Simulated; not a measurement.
# Ag2K2Te2, r2SCAN: a self-consistent calculation at fixed positions

Program: an electronic-structure code (development build), plane waves with its own PAW datasets. The cell is a crystal's, with a point defect. It was generated, and needn't be a real material.

## Input

Lengths are in Å, energies in eV and positions fractional. Keys for the starting density, mixing and convergence are left out.

```yaml
crystal:
  lattice:
    - [4.150379, -0.200246, 0.102128]
    - [-0.200246, 4.061427, -0.035333]
    - [0.262625, -0.090861, 10.575875]
  atoms:
    - { symbol: Ag, position: [0.272396, 0.263596, 0.711347] }
    - { symbol: Ag, position: [0.767168, 0.754522, 0.27914] }
    - { symbol: K, position: [0.227582, 0.256587, 0.140562] }
    - { symbol: Te, position: [0.73695, 0.742174, 0.864139] }
    - { symbol: Te, position: [0.755803, 0.216647, 0.507066] }
    - { symbol: K, position: [0.240721, 0.734041, 0.503666] }
kpoints:
  mp_grid: { grid: [4, 5, 2], shift: [0.0, 0.0, 0.5] }
magnetization:
  spin_polarized: false
scf:
  occupations: { method: fermi_dirac }
  lower_state_search: "off"
hamiltonian:
  pseudopotentials: { kind: paw }
  xc: r2scan
basis:
  ecutwfc: 500
```

## Result

- Free energy: -32281.6491 eV per cell, -5380.2748 eV per atom (its zero depends on the PAW datasets)
- Energy extrapolated to zero smearing: -32281.5985 eV per cell
- Valence electrons: 88
- k-points at the start of the run: 20
- Spin: not polarised

Electrons near each atom are the smooth valence density's integral over a sphere (radii in Å: Ag 1.40, K 1.40, Te 1.40). The spheres may overlap, only waves up to 11 Å⁻¹ are summed, and the values aren't ionic charges.

| Atom | Electrons |
|---|---|
| Ag 1 | 17.89 |
| Ag 2 | 17.99 |
| K 3 | 7.84 |
| Te 4 | 13.93 |
| Te 5 | 14.28 |
| K 6 | 8.15 |

Long-wave Fourier components of the smooth valence density, as the integral over the cell of the density times exp(-iG·r), in electrons:

| h k l | d, Å | Re | Im |
|---|---|---|---|
| 0 0 1 | 10.565 | -16.1 | 5.65 |
| 0 0 2 | 5.283 | -12.6 | 2.85 |
| 1 0 0 | 4.132 | 0.23 | 11.2 |
| 0 1 0 | 4.047 | 0.12 | 0.34 |
| 1 0 1 | 3.913 | 14.4 | -5.74 |
| 0 1 -1 | 3.796 | -17.7 | 11.2 |
| 1 0 -1 | 3.787 | -15.5 | 4.06 |
| 0 1 1 | 3.762 | 13.6 | 7.63 |
| 0 0 3 | 3.522 | -13.7 | 6.52 |
| 1 0 2 | 3.333 | -24.9 | 3.43 |
| 0 1 -2 | 3.234 | 28.9 | -5.68 |
| 0 1 2 | 3.191 | -24.1 | -5.16 |
| 1 0 -2 | 3.181 | 25.9 | 3.70 |
| 1 -1 0 | 3.042 | 25.7 | 2.05 |

This state isn't known to be the ground state.
